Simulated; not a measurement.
# Ge2V2Sm, LDA: a self-consistent calculation at fixed positions

Program: an electronic-structure code (development build), plane waves with its own PAW datasets. The cell is a known structure type with other elements put in, at an estimated volume. It was generated, and needn't be a real material.

## Input

Lengths are in Å, energies in eV and positions fractional. Keys for the starting density, mixing and convergence are left out.

```yaml
crystal:
  lattice:
    - [0.0, 4.20036475, 0.0]
    - [4.20036475, 0.0, 0.0]
    - [2.10018237, 2.10018237, -4.89827048]
  atoms:
    - { symbol: Ge, position: [0.38, 0.38, 0.24] }
    - { symbol: Ge, position: [0.62, 0.62, 0.76] }
    - { symbol: V, position: [0.75, 0.25, 0.5] }
    - { symbol: V, position: [0.25, 0.75, 0.5] }
    - { symbol: Sm, position: [0.0, 0.0, 0.0] }
kpoints:
  mp_grid: { grid: [5, 5, 4], shift: [0.0, 0.0, 0.5] }
magnetization:
  spin_polarized: false
scf:
  occupations: { method: cold, width: 0.0599 }
  lower_state_search: "off"
hamiltonian:
  pseudopotentials: { kind: paw }
  xc: lda
basis:
  ecutwfc: 420
```

## Result

- Free energy: -22197.8188 eV per cell, -4439.5638 eV per atom (its zero depends on the PAW datasets)
- Energy extrapolated to zero smearing: -22197.8091 eV per cell
- Valence electrons: 70
- k-points at the start of the run: 30
- Spin: not polarised

Electrons near each atom are the smooth valence density's integral over a sphere (radii in Å: Ge 1.40, V 1.40, Sm 1.40). The spheres may overlap, only waves up to 11 Å⁻¹ are summed, and the values aren't ionic charges.

| Atom | Electrons |
|---|---|
| Ge 1 | 13.51 |
| Ge 2 | 13.51 |
| V 3 | 12.44 |
| V 4 | 12.44 |
| Sm 5 | 13.76 |

Long-wave Fourier components of the smooth valence density, as its integral over the cell times exp(-iG·r), in electrons:

| h k l | d, Å | Re | Im |
|---|---|---|---|
| 0 0 1 | 4.898 | -7.89 | 0.00 |
| 0 1 1 | 3.861 | -5.36 | 0.00 |
| 1 0 1 | 3.861 | -5.36 | 0.00 |
| 0 1 0 | 3.861 | -5.36 | 0.00 |
| 1 0 0 | 3.861 | -5.36 | 0.00 |
| 1 1 1 | 2.970 | 11.3 | 0.00 |
| 1 -1 0 | 2.970 | 11.3 | 0.00 |
| 0 1 2 | 2.578 | 18.6 | 0.00 |
| 1 0 2 | 2.578 | 18.6 | 0.00 |
| 0 1 -1 | 2.578 | 18.6 | 0.00 |
| 1 0 -1 | 2.578 | 18.6 | 0.00 |
| 1 1 2 | 2.540 | 22.8 | 0.00 |
| 1 1 0 | 2.540 | 22.8 | 0.00 |
| 1 -1 1 | 2.540 | 22.8 | 0.00 |

This state isn't known to be the ground state.
